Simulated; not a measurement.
# Bi2O2, r2SCANh: a self-consistent calculation at fixed positions

Program: an electronic-structure code (development build), plane waves with its own PAW datasets. The cell is a known structure type with other elements put in, at an estimated volume. It was generated, and needn't be a real material.

## Input

Lengths are in Å, energies in eV and positions fractional. Keys for the starting density, mixing and convergence are left out.

```yaml
crystal:
  lattice:
    - [4.040792, 0.0, 0.0]
    - [-2.020396, 3.499429, 0.0]
    - [0.0, 0.0, 6.474842]
  atoms:
    - { symbol: Bi, position: [0.33333, 0.66667, 0.0] }
    - { symbol: Bi, position: [0.66666, 0.33333, 0.5] }
    - { symbol: O, position: [0.33333, 0.66667, 0.345] }
    - { symbol: O, position: [0.66666, 0.33333, 0.845] }
kpoints:
  mp_grid: { grid: [3, 3, 2], shift: [0, 0, 0] }
magnetization:
  spin_polarized: false
scf:
  occupations: { method: gaussian, width: 0.1613 }
hamiltonian:
  pseudopotentials: { kind: paw }
  xc: r2scanh
basis:
  ecutwfc: 500
```

## Result

The hybrid ran on the mesh above. Its free energy and density were then corrected to a 5×5×3 mesh, by adding the change that an r2SCAN run showed between the two meshes.

- Free energy: -25952.5661 eV per cell, -6488.1415 eV per atom (its zero depends on the PAW datasets)
- Valence electrons: 42
- k-points at the start of the run: 6
- Spin: not polarised

Electrons near each atom are the smooth valence density's integral over a sphere (radii in Å: Bi 1.40, O 0.95). The spheres may overlap, only waves up to 11 Å⁻¹ are summed, and the values aren't ionic charges.

| Atom | Electrons |
|---|---|
| Bi 1 | 12.57 |
| Bi 2 | 12.57 |
| O 3 | 5.58 |
| O 4 | 5.58 |

Long-wave Fourier components of the smooth valence density, as its integral over the cell times exp(-iG·r), in electrons:

| h k l | d, Å | Re | Im |
|---|---|---|---|
| 0 1 0 | 3.499 | -13.9 | 0.00 |
| 1 0 0 | 3.499 | -13.9 | 0.00 |
| 1 -1 0 | 3.499 | -13.9 | 0.00 |
| 0 0 2 | 3.237 | 13.5 | 8.91 |
| 0 1 1 | 3.079 | 6.57 | 9.47 |
| 0 1 -1 | 3.079 | -6.57 | 9.47 |
| 1 0 1 | 3.079 | -6.57 | -9.47 |
| 1 0 -1 | 3.079 | 6.57 | -9.47 |
| 1 -1 1 | 3.079 | 6.57 | 9.47 |
| 1 -1 -1 | 3.079 | -6.57 | 9.47 |
| 0 1 2 | 2.376 | -4.54 | -3.48 |
| 0 1 -2 | 2.376 | -4.54 | 3.48 |
| 1 0 2 | 2.376 | -4.54 | -3.48 |
| 1 0 -2 | 2.376 | -4.54 | 3.48 |

This state isn't known to be the ground state.
